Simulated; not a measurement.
# BeCs2I6, PBE: a self-consistent calculation at fixed positions

Program: an electronic-structure code (development build), plane waves with its own PAW datasets. The cell is a known structure type with other elements put in, then strained and with its atoms displaced. It was generated, and needn't be a real material.

## Input

Lengths are in Å, energies in eV and positions fractional. Keys for the starting density, mixing and convergence are left out.

```yaml
crystal:
  lattice:
    - [0.036023, 5.574449, 5.5839]
    - [5.577722, -0.008996, 5.628919]
    - [5.620862, 5.662609, -0.052136]
  atoms:
    - { symbol: Be, position: [0.991374, 0.995686, 0.986736] }
    - { symbol: Cs, position: [0.246762, 0.232745, 0.260529] }
    - { symbol: Cs, position: [0.739612, 0.741929, 0.761321] }
    - { symbol: I, position: [0.738103, 0.239323, 0.269861] }
    - { symbol: I, position: [0.261285, 0.783162, 0.224932] }
    - { symbol: I, position: [0.271905, 0.736176, 0.76622] }
    - { symbol: I, position: [0.732867, 0.23336, 0.810169] }
    - { symbol: I, position: [0.234722, 0.236613, 0.7747] }
    - { symbol: I, position: [0.767109, 0.766647, 0.244357] }
kpoints:
  mp_grid: { grid: [3, 3, 3], shift: [0.0, 0.0, 0.0] }
magnetization:
  spin_polarized: false
scf:
  occupations: { method: fermi_dirac }
  lower_state_search: "off"
hamiltonian:
  pseudopotentials: { kind: paw }
  xc: pbe
basis:
  ecutwfc: 420
```

## Result

- Free energy: -56517.8783 eV per cell, -6279.7643 eV per atom (its zero depends on the PAW datasets)
- Energy extrapolated to zero smearing: -56517.7154 eV per cell
- Valence electrons: 122
- k-points at the start of the run: 14
- Spin: not polarised

Electrons near each atom are the smooth valence density's integral over a sphere (radii in Å: Be 1.31, Cs 1.40, I 1.40). The spheres may overlap, only waves up to 11 Å⁻¹ are summed, and the values aren't ionic charges.

| Atom | Electrons |
|---|---|
| Be 1 | 1.50 |
| Cs 2 | 6.69 |
| Cs 3 | 6.69 |
| I 4 | 15.02 |
| I 5 | 15.03 |
| I 6 | 15.06 |
| I 7 | 15.10 |
| I 8 | 15.05 |
| I 9 | 15.07 |

Long-wave Fourier components of the smooth valence density, as its integral over the cell times exp(-iG·r), in electrons:

| h k l | d, Å | Re | Im |
|---|---|---|---|
| 0 0 1 | 6.551 | 11.9 | -0.88 |
| 0 1 0 | 6.484 | 9.01 | -0.22 |
| 1 1 1 | 6.471 | 7.48 | -0.25 |
| 1 0 0 | 6.415 | -1.69 | 0.09 |
| 1 1 0 | 5.632 | 17.1 | -0.61 |
| 1 0 1 | 5.622 | 17.6 | -2.91 |
| 0 1 1 | 5.581 | 16.9 | -5.56 |
| 0 1 -1 | 4.014 | -12.6 | 3.48 |
| 1 1 2 | 3.989 | -12.7 | 7.21 |
| 1 0 -1 | 3.966 | -15.8 | 0.64 |
| 1 2 1 | 3.962 | -14.9 | -1.47 |
| 2 1 1 | 3.945 | -14.5 | 3.76 |
| 1 -1 0 | 3.933 | -14.3 | 0.73 |
| 1 0 2 | 3.418 | -5.01 | 1.39 |

This state isn't known to be the ground state.
